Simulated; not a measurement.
# Se2Ho2, PBE: a self-consistent calculation at fixed positions

Program: an electronic-structure code (development build), plane waves with its own PAW datasets. The cell is strained, with displaced atoms. It was generated, and needn't be a real material.

## Input

Lengths are in Å, energies in eV and positions fractional. Keys for the starting density, mixing and convergence are left out.

```yaml
crystal:
  lattice:
    - [-2.90262, -0.079169, 2.956935]
    - [2.766996, -0.04601, 2.821311]
    - [0.033159, 5.687358, -0.125179]
  atoms:
    - { symbol: Se, position: [0.942718, 0.99823, 0.464421] }
    - { symbol: Se, position: [0.464641, 0.444836, 0.988687] }
    - { symbol: Ho, position: [0.022384, 0.01342, 0.024159] }
    - { symbol: Ho, position: [0.512954, 0.505914, 0.475529] }
kpoints:
  mp_grid: { grid: [4, 5, 3], shift: [0.5, 0.0, 0.0] }
magnetization:
  spin_polarized: false
scf:
  occupations: { method: fermi_dirac, width: 0.0908 }
  lower_state_search: "off"
hamiltonian:
  pseudopotentials: { kind: paw }
  xc: pbe
basis:
  ecutwfc: 420
```

## Result

- Free energy: -33578.9355 eV per cell, -8394.7339 eV per atom (its zero depends on the PAW datasets)
- Energy extrapolated to zero smearing: -33578.3517 eV per cell
- Valence electrons: 74
- k-points at the start of the run: 30
- Spin: not polarised

Electrons near each atom are the smooth valence density's integral over a sphere (radii in Å: Se 1.40, Ho 1.40). The spheres may overlap, only waves up to 11 Å⁻¹ are summed, and the values aren't ionic charges.

| Atom | Electrons |
|---|---|
| Se 1 | 15.32 |
| Se 2 | 15.27 |
| Ho 3 | 19.17 |
| Ho 4 | 19.09 |

Long-wave Fourier components of the smooth valence density, as its integral over the cell times exp(-iG·r), in electrons:

| h k l | d, Å | Re | Im |
|---|---|---|---|
| 0 0 1 | 5.683 | 0.34 | -7.71 |
| 1 0 0 | 4.140 | -0.61 | 0.75 |
| 0 1 0 | 3.950 | 0.72 | -4.95 |
| 1 0 -1 | 3.409 | 5.67 | -6.70 |
| 1 0 1 | 3.287 | 7.50 | -12.9 |
| 0 1 -1 | 3.279 | 6.12 | -2.48 |
| 0 1 1 | 3.210 | 6.46 | -9.00 |
| 1 1 0 | 2.885 | 45.0 | 5.09 |
| 0 0 2 | 2.841 | 44.9 | 6.11 |
| 1 -1 0 | 2.832 | 46.5 | 0.98 |
| 1 1 -1 | 2.618 | -0.71 | 5.73 |
| 1 -1 -1 | 2.545 | 0.09 | 0.46 |
| 1 1 1 | 2.529 | -1.10 | -4.52 |
| 1 -1 1 | 2.525 | 1.36 | -9.55 |

This state isn't known to be the ground state.
